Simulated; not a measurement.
# HgSnCu2S4, r2SCAN +U: a self-consistent calculation at fixed positions

Program: an electronic-structure code (development build), plane waves with its own PAW datasets. The cell is strained, with displaced atoms. It was generated, and needn't be a real material.

## Input

Lengths are in Å, energies in eV and positions fractional. Keys for the starting density, mixing and convergence are left out.

```yaml
crystal:
  lattice:
    - [-0.009735, 5.379091, -0.121246]
    - [5.604912, -0.009735, -0.077935]
    - [2.873432, 2.802669, -5.387217]
  atoms:
    - { symbol: Hg, position: [0.945909, 0.980379, 0.033209] }
    - { symbol: Sn, position: [0.540581, 0.476319, 0.001537] }
    - { symbol: Cu, position: [0.247412, 0.80486, 0.476164] }
    - { symbol: Cu, position: [0.745508, 0.178833, 0.54029] }
    - { symbol: S, position: [0.702285, 0.604848, 0.245729] }
    - { symbol: S, position: [0.349158, 0.859623, 0.776425] }
    - { symbol: S, position: [0.097825, 0.08865, 0.293435] }
    - { symbol: S, position: [0.830003, 0.379359, 0.776415] }
kpoints:
  mp_grid: { grid: [4, 4, 4], shift: [0.0, 0.0, 0.0] }
magnetization:
  spin_polarized: false
scf:
  occupations: { method: cold, width: 0.0347 }
  lower_state_search: "off"
hamiltonian:
  pseudopotentials: { kind: paw }
  xc: r2scan
  hubbard:
    projectors: all-electron-ortho-atomic
    sites: [{ species: Cu, l: d, u_eff: 3.62 }]
total_charge: -2
basis:
  ecutwfc: 500
```

## Result

- Free energy: -36726.2720 eV per cell, -4590.7840 eV per atom (its zero depends on the PAW datasets)
- Energy extrapolated to zero smearing: -36726.2717 eV per cell
- Valence electrons: 98
- k-points at the start of the run: 36
- Spin: not polarised

Electrons near each atom are the smooth valence density's integral over a sphere (radii in Å: Hg 1.40, Sn 1.40, Cu 1.40, S 1.32). The spheres may overlap, only waves up to 11 Å⁻¹ are summed, and the values aren't ionic charges.

| Atom | Electrons |
|---|---|
| Hg 1 | 19.37 |
| Sn 2 | 13.09 |
| Cu 3 | 18.94 |
| Cu 4 | 18.99 |
| S 5 | 6.16 |
| S 6 | 5.66 |
| S 7 | 5.98 |
| S 8 | 6.15 |

Eigenvalues of the Hubbard occupation matrices (for one spin):

- Cu 3 3d: 0.98 0.98 0.99 0.99 1.00
- Cu 4 3d: 0.98 0.98 0.99 0.99 0.99

Long-wave Fourier components of the smooth valence density, as its integral over the cell times exp(-iG·r), in electrons:

| h k l | d, Å | Re | Im |
|---|---|---|---|
| 0 0 1 | 5.282 | -5.55 | -1.89 |
| 0 1 1 | 5.009 | -2.27 | -2.57 |
| 0 1 0 | 4.893 | 18.4 | 1.85 |
| 1 0 1 | 4.880 | -0.54 | 3.39 |
| 1 0 0 | 4.706 | 6.37 | 9.98 |
| 1 -1 0 | 3.888 | -6.63 | -3.53 |
| 1 1 1 | 3.870 | -7.16 | 3.31 |
| 1 1 2 | 3.202 | 53.5 | 10.3 |
| 1 -1 1 | 3.150 | 43.0 | -16.2 |
| 1 -1 -1 | 3.112 | 47.7 | 13.2 |
| 1 1 0 | 3.047 | 48.1 | -3.67 |
| 0 1 2 | 3.020 | 4.89 | -4.10 |
| 1 0 2 | 3.008 | 15.9 | 0.10 |
| 0 1 -1 | 2.944 | -13.4 | 1.77 |

This state isn't known to be the ground state.
